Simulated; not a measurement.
# Pd4Ce2Ga6, PBE: a self-consistent calculation at fixed positions

Program: an electronic-structure code (development build), plane waves with its own PAW datasets. The cell matches entry 1527129 of the Crystallography Open Database, at 1.047 times its volume per atom.

## Input

Lengths are in Å, energies in eV and positions fractional. Keys for the starting density, mixing and convergence are left out.

```yaml
crystal:
  lattice:
    - [2.74019962, 4.74616893, 0.0]
    - [8.22059886, -4.74616893, 0.0]
    - [0.0, 0.0, 4.31993371]
  atoms:
    - { symbol: Pd, position: [0.0, 0.3333, 0.0], spin: 1.0 }
    - { symbol: Pd, position: [0.5, 0.8333, 0.0], spin: -1.0 }
    - { symbol: Pd, position: [0.49995, 0.16665, 0.0], spin: 1.0 }
    - { symbol: Pd, position: [0.99995, 0.66665, 0.0], spin: -1.0 }
    - { symbol: Ce, position: [0.0, 0.0, 0.0], spin: 1.0 }
    - { symbol: Ce, position: [0.5, 0.5, 0.0], spin: -1.0 }
    - { symbol: Ga, position: [0.25, 0.25, 0.5], spin: 0.0 }
    - { symbol: Ga, position: [0.75, 0.75, 0.5], spin: 0.0 }
    - { symbol: Ga, position: [0.0, 0.5, 0.5], spin: 0.0 }
    - { symbol: Ga, position: [0.5, 0.0, 0.5], spin: 0.0 }
    - { symbol: Ga, position: [0.25, 0.75, 0.5], spin: 0.0 }
    - { symbol: Ga, position: [0.75, 0.25, 0.5], spin: 0.0 }
kpoints:
  mp_grid: { grid: [4, 2, 4], shift: [0.5, 0.5, 0.0] }
magnetization:
  spin_polarized: true
scf:
  occupations: { method: gaussian, width: 0.2121 }
hamiltonian:
  pseudopotentials: { kind: paw }
  xc: pbe
basis:
  ecutwfc: 420
```

## Result

- Free energy: -63749.2788 eV per cell, -5312.4399 eV per atom (its zero depends on the PAW datasets)
- Energy extrapolated to zero smearing: -63749.1326 eV per cell
- Valence electrons: 174
- k-points at the start of the run: 12
- Spin: collinear
- Total spin moment of the cell: about 0.0 μB

Electrons near each atom are the smooth valence density's integral over a sphere (radii in Å: Pd 1.40, Ce 1.40, Ga 1.40). The spheres may overlap, only waves up to 11 Å⁻¹ are summed, and the values aren't ionic charges. The spin moments are the program's own, from other spheres that don't overlap.

| Atom | Electrons | Spin moment, μB |
|---|---|---|
| Pd 1 | 17.41 | 0.00 |
| Pd 2 | 17.41 | 0.00 |
| Pd 3 | 17.41 | 0.00 |
| Pd 4 | 17.41 | 0.00 |
| Ce 5 | 9.21 | 0.71 |
| Ce 6 | 9.21 | -0.71 |
| Ga 7 | 12.12 | 0.00 |
| Ga 8 | 12.12 | 0.00 |
| Ga 9 | 12.12 | 0.00 |
| Ga 10 | 12.12 | 0.00 |
| Ga 11 | 12.12 | 0.00 |
| Ga 12 | 12.12 | 0.00 |

Long-wave Fourier components of the smooth valence density, as its integral over the cell times exp(-iG·r), in electrons:

| h k l | d, Å | Re | Im |
|---|---|---|---|
| 1 -1 0 | 4.746 | -36.3 | 0.00 |
| 0 2 0 | 4.746 | -36.3 | -0.01 |
| 1 1 0 | 4.746 | -36.3 | -0.01 |
| 0 0 1 | 4.320 | 8.41 | 0.00 |
| 1 -1 1 | 3.195 | 4.34 | 0.00 |
| 1 -1 -1 | 3.195 | 4.34 | 0.00 |
| 0 2 1 | 3.195 | 4.33 | -0.01 |
| 0 2 -1 | 3.195 | 4.33 | -0.01 |
| 1 1 1 | 3.195 | 4.33 | -0.01 |
| 1 1 -1 | 3.195 | 4.33 | -0.01 |
| 1 -3 0 | 2.740 | 33.4 | -0.01 |
| 2 0 0 | 2.740 | 33.4 | 0.01 |
| 1 3 0 | 2.740 | 33.4 | 0.03 |
| 2 -2 0 | 2.373 | 33.9 | 0.00 |

This state isn't known to be the ground state. An open f shell has many self-consistent states, and a run often ends in a higher one.
